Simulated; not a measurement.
# O4Rh2, PBE: a self-consistent calculation at fixed positions

Program: an electronic-structure code (development build), plane waves with its own PAW datasets. The cell is a known structure type with other elements put in, at an estimated volume. It was generated, and needn't be a real material.

## Input

Lengths are in Å, energies in eV and positions fractional. Keys for the starting density, mixing and convergence are left out.

```yaml
crystal:
  lattice:
    - [4.48431818, 0.0, 0.0]
    - [0.0, 4.48431818, 0.0]
    - [0.0, 0.0, 3.17147125]
  atoms:
    - { symbol: O, position: [0.313, 0.313, 0.0] }
    - { symbol: O, position: [0.187, 0.813, 0.5] }
    - { symbol: O, position: [0.687, 0.687, 0.0] }
    - { symbol: O, position: [0.813, 0.187, 0.5] }
    - { symbol: Rh, position: [0.0, 0.0, 0.0] }
    - { symbol: Rh, position: [0.5, 0.5, 0.5] }
kpoints:
  mp_grid: { grid: [4, 4, 6], shift: [0.0, 0.0, 0.0] }
magnetization:
  spin_polarized: false
scf:
  occupations: { method: fermi_dirac }
  lower_state_search: "off"
hamiltonian:
  pseudopotentials: { kind: paw }
  xc: pbe
basis:
  ecutwfc: 420
```

## Result

- Free energy: -15070.4289 eV per cell, -2511.7381 eV per atom (its zero depends on the PAW datasets)
- Energy extrapolated to zero smearing: -15070.3663 eV per cell
- Valence electrons: 58
- k-points at the start of the run: 24
- Spin: not polarised

Electrons near each atom are the smooth valence density's integral over a sphere (radii in Å: O 0.95, Rh 1.40). The spheres may overlap, only waves up to 11 Å⁻¹ are summed, and the values aren't ionic charges.

| Atom | Electrons |
|---|---|
| O 1 | 5.68 |
| O 2 | 5.68 |
| O 3 | 5.68 |
| O 4 | 5.68 |
| Rh 5 | 16.85 |
| Rh 6 | 16.85 |

Long-wave Fourier components of the smooth valence density, as its integral over the cell times exp(-iG·r), in electrons:

| h k l | d, Å | Re | Im |
|---|---|---|---|
| 1 1 0 | 3.171 | 24.5 | 0.00 |
| 1 -1 0 | 3.171 | 24.5 | 0.00 |
| 0 1 1 | 2.589 | 12.3 | 0.00 |
| 0 1 -1 | 2.589 | 12.3 | 0.00 |
| 1 0 1 | 2.589 | 12.3 | 0.00 |
| 1 0 -1 | 2.589 | 12.3 | 0.00 |
| 1 1 1 | 2.242 | -11.6 | 0.00 |
| 1 1 -1 | 2.242 | -11.6 | 0.00 |
| 1 -1 1 | 2.242 | 11.6 | 0.00 |
| 1 -1 -1 | 2.242 | 11.6 | 0.00 |
| 0 2 0 | 2.242 | 6.04 | 0.00 |
| 2 0 0 | 2.242 | 6.04 | 0.00 |
| 1 2 0 | 2.005 | 7.92 | 0.00 |
| 1 -2 0 | 2.005 | -7.92 | 0.00 |

This state isn't known to be the ground state.
